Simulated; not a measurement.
# Cu4La4Mg2, PBE: a self-consistent calculation at fixed positions

Program: an electronic-structure code (development build), plane waves with its own PAW datasets. The cell is strained, with displaced atoms. It was generated, and needn't be a real material.

## Input

Lengths are in Å, energies in eV and positions fractional. Keys for the starting density, mixing and convergence are left out.

```yaml
crystal:
  lattice:
    - [7.867508, 0.014324, -0.003281]
    - [0.014324, 7.849624, -0.034105]
    - [-0.001642, -0.017064, 3.920021]
  atoms:
    - { symbol: Cu, position: [0.383607, 0.872854, 0.96551] }
    - { symbol: Cu, position: [0.116436, 0.375009, 0.01872] }
    - { symbol: Cu, position: [0.650183, 0.059322, 0.030025] }
    - { symbol: Cu, position: [0.889868, 0.639248, 0.980109] }
    - { symbol: La, position: [0.159253, 0.638449, 0.391863] }
    - { symbol: La, position: [0.317963, 0.165245, 0.577205] }
    - { symbol: La, position: [0.820003, 0.325209, 0.518709] }
    - { symbol: La, position: [0.718742, 0.848014, 0.507309] }
    - { symbol: Mg, position: [0.974553, 0.974898, 0.972485] }
    - { symbol: Mg, position: [0.510289, 0.524161, 0.970137] }
kpoints:
  mp_grid: { grid: [3, 3, 5], shift: [0.0, 0.0, 0.5] }
magnetization:
  spin_polarized: false
scf:
  occupations: { method: fermi_dirac }
  lower_state_search: "off"
hamiltonian:
  pseudopotentials: { kind: paw }
  xc: pbe
basis:
  ecutwfc: 420
```

## Result

- Free energy: -55348.9397 eV per cell, -5534.8940 eV per atom (its zero depends on the PAW datasets)
- Energy extrapolated to zero smearing: -55348.8043 eV per cell
- Valence electrons: 140
- k-points at the start of the run: 23
- Spin: not polarised

Electrons near each atom are the smooth valence density's integral over a sphere (radii in Å: Cu 1.40, La 1.40, Mg 1.40). The spheres may overlap, only waves up to 11 Å⁻¹ are summed, and the values aren't ionic charges.

| Atom | Electrons |
|---|---|
| Cu 1 | 18.43 |
| Cu 2 | 18.62 |
| Cu 3 | 18.70 |
| Cu 4 | 18.65 |
| La 5 | 8.37 |
| La 6 | 8.19 |
| La 7 | 8.24 |
| La 8 | 8.44 |
| Mg 9 | 9.07 |
| Mg 10 | 8.87 |

Long-wave Fourier components of the smooth valence density, as its integral over the cell times exp(-iG·r), in electrons:

| h k l | d, Å | Re | Im |
|---|---|---|---|
| 1 0 0 | 7.867 | 6.59 | 5.38 |
| 0 1 0 | 7.849 | 4.98 | 8.85 |
| 1 1 0 | 5.567 | -30.7 | 6.32 |
| 1 -1 0 | 5.547 | -21.3 | 11.5 |
| 2 0 0 | 3.934 | 1.46 | 3.34 |
| 0 2 0 | 3.925 | 14.6 | 4.99 |
| 0 0 1 | 3.920 | 57.9 | 3.39 |
| 2 1 0 | 3.522 | -35.8 | 10.1 |
| 0 1 -1 | 3.519 | 5.55 | 7.03 |
| 1 2 0 | 3.517 | 13.2 | 6.93 |
| 2 -1 0 | 3.512 | 19.2 | -3.00 |
| 1 0 -1 | 3.510 | 1.10 | 4.57 |
| 1 0 1 | 3.507 | 2.18 | -1.97 |
| 1 -2 0 | 3.507 | -31.2 | 9.07 |

This state isn't known to be the ground state.
